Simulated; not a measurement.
# Sr2NiTaO6, PBE with on-site exact exchange: a self-consistent calculation at fixed positions

Program: an electronic-structure code (development build), plane waves with its own PAW datasets. The cell is a known structure type with other elements put in, at an estimated volume. It was generated, and needn't be a real material.

## Input

Lengths are in Å, energies in eV and positions fractional. Keys for the starting density, mixing and convergence are left out.

```yaml
crystal:
  lattice:
    - [0.0, 5.55655817, 0.0]
    - [5.55655817, 0.0, 0.0]
    - [2.77827858, 2.77827858, -3.93410959]
  atoms:
    - { symbol: Sr, position: [0.75, 0.25, 0.5] }
    - { symbol: Sr, position: [0.25, 0.75, 0.5] }
    - { symbol: Ni, position: [0.0, 0.0, 0.0] }
    - { symbol: Ta, position: [0.5, 0.5, 0.0] }
    - { symbol: O, position: [0.2499, 0.2499, 0.5002] }
    - { symbol: O, position: [0.7501, 0.7501, 0.4998] }
    - { symbol: O, position: [0.2327, 0.2671, 0.0] }
    - { symbol: O, position: [0.2671, 0.7673, 0.0] }
    - { symbol: O, position: [0.7673, 0.7329, 0.0] }
    - { symbol: O, position: [0.7329, 0.2327, 0.0] }
kpoints:
  mp_grid: { grid: [4, 4, 5], shift: [0.0, 0.0, 0.5] }
magnetization:
  spin_polarized: true
scf:
  occupations: { method: fermi_dirac, width: 0.0228 }
hamiltonian:
  pseudopotentials: { kind: paw }
  xc: pbe
  hubbard:
    projectors: all-electron-ortho-atomic
    sites: [{ species: Ni, l: d, exx: { coeff: 0.17 } }]
total_charge: 1
basis:
  ecutwfc: 420
```

## Result

- Free energy: -26277.3984 eV per cell, -2627.7398 eV per atom (its zero depends on the PAW datasets)
- Energy extrapolated to zero smearing: -26277.3956 eV per cell
- Valence electrons: 86
- k-points at the start of the run: 42
- Spin: collinear
- Total spin moment of the cell: about 0.0 μB

Electrons near each atom are the smooth valence density's integral over a sphere (radii in Å: Sr 1.40, Ni 1.38, Ta 1.40, O 0.95). The spheres may overlap, only waves up to 11 Å⁻¹ are summed, and the values aren't ionic charges. The spin moments are the program's own, from other spheres that don't overlap.

| Atom | Electrons | Spin moment, μB |
|---|---|---|
| Sr 1 | 8.00 | 0.00 |
| Sr 2 | 8.00 | 0.00 |
| Ni 3 | 18.05 | 0.64 |
| Ta 4 | 11.98 | 0.01 |
| O 5 | 5.68 | -0.11 |
| O 6 | 5.68 | -0.11 |
| O 7 | 5.68 | -0.11 |
| O 8 | 5.68 | -0.10 |
| O 9 | 5.68 | -0.11 |
| O 10 | 5.68 | -0.10 |

Eigenvalues of the Hubbard occupation matrices (spin up; spin down):

- Ni 3 3d: 0.65 0.71 1.00 1.00 1.00; 0.35 0.36 1.00 1.00 1.00

Long-wave Fourier components of the smooth valence density, as its integral over the cell times exp(-iG·r), in electrons:

| h k l | d, Å | Re | Im |
|---|---|---|---|
| 0 1 0 | 4.539 | 6.32 | 0.00 |
| 0 1 1 | 4.539 | 6.32 | 0.00 |
| 1 0 0 | 4.539 | 6.32 | 0.00 |
| 1 0 1 | 4.539 | 6.32 | 0.00 |
| 0 0 1 | 3.934 | 21.1 | 0.00 |
| 1 1 1 | 3.929 | 20.8 | 0.00 |
| 1 -1 0 | 3.929 | 20.8 | 0.00 |
| 1 1 0 | 2.780 | 18.4 | 0.00 |
| 1 1 2 | 2.780 | 18.4 | 0.00 |
| 1 -1 1 | 2.780 | 18.4 | 0.00 |
| 1 -1 -1 | 2.780 | 18.4 | 0.00 |
| 0 2 1 | 2.778 | 18.9 | 0.00 |
| 2 0 1 | 2.778 | 18.9 | 0.00 |
| 0 1 2 | 2.372 | 7.03 | 0.00 |

This state isn't known to be the ground state.
